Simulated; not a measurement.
# K2H2, a composed functional: a self-consistent calculation at fixed positions

Program: an electronic-structure code (development build), plane waves with its own PAW datasets. The cell is disordered. It was generated, and needn't be a real material.

## Input

Lengths are in Å, energies in eV and positions fractional. Keys for the starting density, mixing and convergence are left out.

```yaml
crystal:
  lattice:
    - [4.201822, 0.128142, 0.875146]
    - [-1.214701, 4.993457, -0.270214]
    - [0.129488, 0.827999, 3.904887]
  atoms:
    - { symbol: K, position: [0.06795, 0.392067, 0.99876] }
    - { symbol: K, position: [0.379085, 0.913495, 0.345357] }
    - { symbol: H, position: [0.877446, 0.810407, 0.034607] }
    - { symbol: H, position: [0.92838, 0.081052, 0.632069] }
kpoints:
  mp_grid: { grid: [5, 4, 5], shift: [0.5, 0.5, 0.5] }
magnetization:
  spin_polarized: false
scf:
  occupations: { method: fermi_dirac, width: 0.087 }
  lower_state_search: "off"
hamiltonian:
  pseudopotentials: { kind: paw }
  xc:
    exchange: { pbe: { weight: 1.0, kappa: 0.687, mu: 0.1323 } }
    correlation: pbe
basis:
  ecutwfc: 420
```

## Result

- Free energy: -3059.3875 eV per cell, -764.8469 eV per atom (its zero depends on the PAW datasets)
- Energy extrapolated to zero smearing: -3059.3872 eV per cell
- Valence electrons: 20
- k-points at the start of the run: 50
- Spin: not polarised

Electrons near each atom are the smooth valence density's integral over a sphere (radii in Å: K 1.40, H 0.66). The spheres may overlap, only waves up to 11 Å⁻¹ are summed, and the values aren't ionic charges.

| Atom | Electrons |
|---|---|
| K 1 | 7.89 |
| K 2 | 7.88 |
| H 3 | 0.59 |
| H 4 | 0.59 |

Long-wave Fourier components of the smooth valence density, as its integral over the cell times exp(-iG·r), in electrons:

| h k l | d, Å | Re | Im |
|---|---|---|---|
| 0 1 0 | 4.924 | 1.84 | -0.30 |
| 1 0 0 | 4.032 | 2.88 | -5.69 |
| 0 0 1 | 3.799 | 2.81 | -4.53 |
| 1 -1 0 | 3.605 | -6.92 | 4.34 |
| 0 1 1 | 3.355 | -4.26 | -7.36 |
| 1 0 1 | 3.250 | 4.01 | 3.81 |
| 1 1 0 | 2.789 | -5.42 | -5.16 |
| 1 -1 1 | 2.754 | -0.53 | 7.78 |
| 0 1 -1 | 2.750 | -8.58 | -0.32 |
| 1 1 1 | 2.672 | -7.84 | 3.55 |
| 1 -1 -1 | 2.495 | 1.95 | 0.16 |
| 0 2 0 | 2.462 | 2.56 | 7.46 |
| 1 0 -1 | 2.448 | 7.77 | -2.65 |
| 1 -2 0 | 2.391 | -4.68 | -2.59 |

This state isn't known to be the ground state.
